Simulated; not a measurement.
# FeF6Rb2K, PBE: a self-consistent calculation at fixed positions

Program: an electronic-structure code (development build), plane waves with its own PAW datasets. The cell is strained, with displaced atoms. It was generated, and needn't be a real material.

## Input

Lengths are in Å, energies in eV and positions fractional. Keys for the starting density, mixing and convergence are left out.

```yaml
crystal:
  lattice:
    - [-0.025032, 4.392697, 4.335846]
    - [4.296998, 0.033032, 4.277783]
    - [4.335514, 4.37315, -0.005484]
  atoms:
    - { symbol: Fe, position: [0.027049, 0.998792, 0.000528] }
    - { symbol: F, position: [0.775497, 0.202896, 0.224971] }
    - { symbol: F, position: [0.22874, 0.792376, 0.190934] }
    - { symbol: F, position: [0.264728, 0.793001, 0.728642] }
    - { symbol: F, position: [0.777137, 0.204267, 0.800398] }
    - { symbol: F, position: [0.208349, 0.252254, 0.765683] }
    - { symbol: F, position: [0.800503, 0.791998, 0.206021] }
    - { symbol: Rb, position: [0.281402, 0.250383, 0.268563] }
    - { symbol: Rb, position: [0.745181, 0.736016, 0.755401] }
    - { symbol: K, position: [0.504055, 0.50607, 0.520306] }
kpoints:
  mp_grid: { grid: [4, 4, 4], shift: [0.5, 0.5, 0.0] }
magnetization:
  spin_polarized: false
scf:
  occupations: { method: fermi_dirac }
  lower_state_search: "off"
hamiltonian:
  pseudopotentials: { kind: paw }
  xc: pbe
basis:
  ecutwfc: 420
```

## Result

- Free energy: -17410.5046 eV per cell, -1741.0505 eV per atom (its zero depends on the PAW datasets)
- Energy extrapolated to zero smearing: -17410.3733 eV per cell
- Valence electrons: 85
- k-points at the start of the run: 32
- Spin: not polarised

Electrons near each atom are the smooth valence density's integral over a sphere (radii in Å: Fe 1.40, F 0.96, Rb 1.40, K 1.40). The spheres may overlap, only waves up to 11 Å⁻¹ are summed, and the values aren't ionic charges.

| Atom | Electrons |
|---|---|
| Fe 1 | 16.99 |
| F 2 | 6.71 |
| F 3 | 6.77 |
| F 4 | 6.71 |
| F 5 | 6.70 |
| F 6 | 6.72 |
| F 7 | 6.71 |
| Rb 8 | 7.47 |
| Rb 9 | 7.46 |
| K 10 | 8.04 |

Long-wave Fourier components of the smooth valence density, as its integral over the cell times exp(-iG·r), in electrons:

| h k l | d, Å | Re | Im |
|---|---|---|---|
| 1 0 0 | 5.045 | 11.2 | -2.16 |
| 0 0 1 | 5.015 | 13.2 | 1.32 |
| 1 1 1 | 5.006 | 18.3 | -1.19 |
| 0 1 0 | 4.955 | 14.9 | 0.16 |
| 1 0 1 | 4.366 | 22.0 | -0.47 |
| 0 1 1 | 4.328 | 21.0 | -2.70 |
| 1 1 0 | 4.309 | 21.1 | -1.62 |
| 2 1 1 | 3.086 | 14.7 | -6.53 |
| 1 1 2 | 3.079 | 15.5 | -7.36 |
| 1 0 -1 | 3.076 | 15.3 | 2.23 |
| 1 -1 0 | 3.069 | 15.2 | -0.04 |
| 0 1 -1 | 3.048 | 16.2 | 2.69 |
| 1 2 1 | 3.031 | 15.7 | -1.39 |
| 2 0 1 | 2.638 | 5.49 | -3.07 |

This state isn't known to be the ground state.
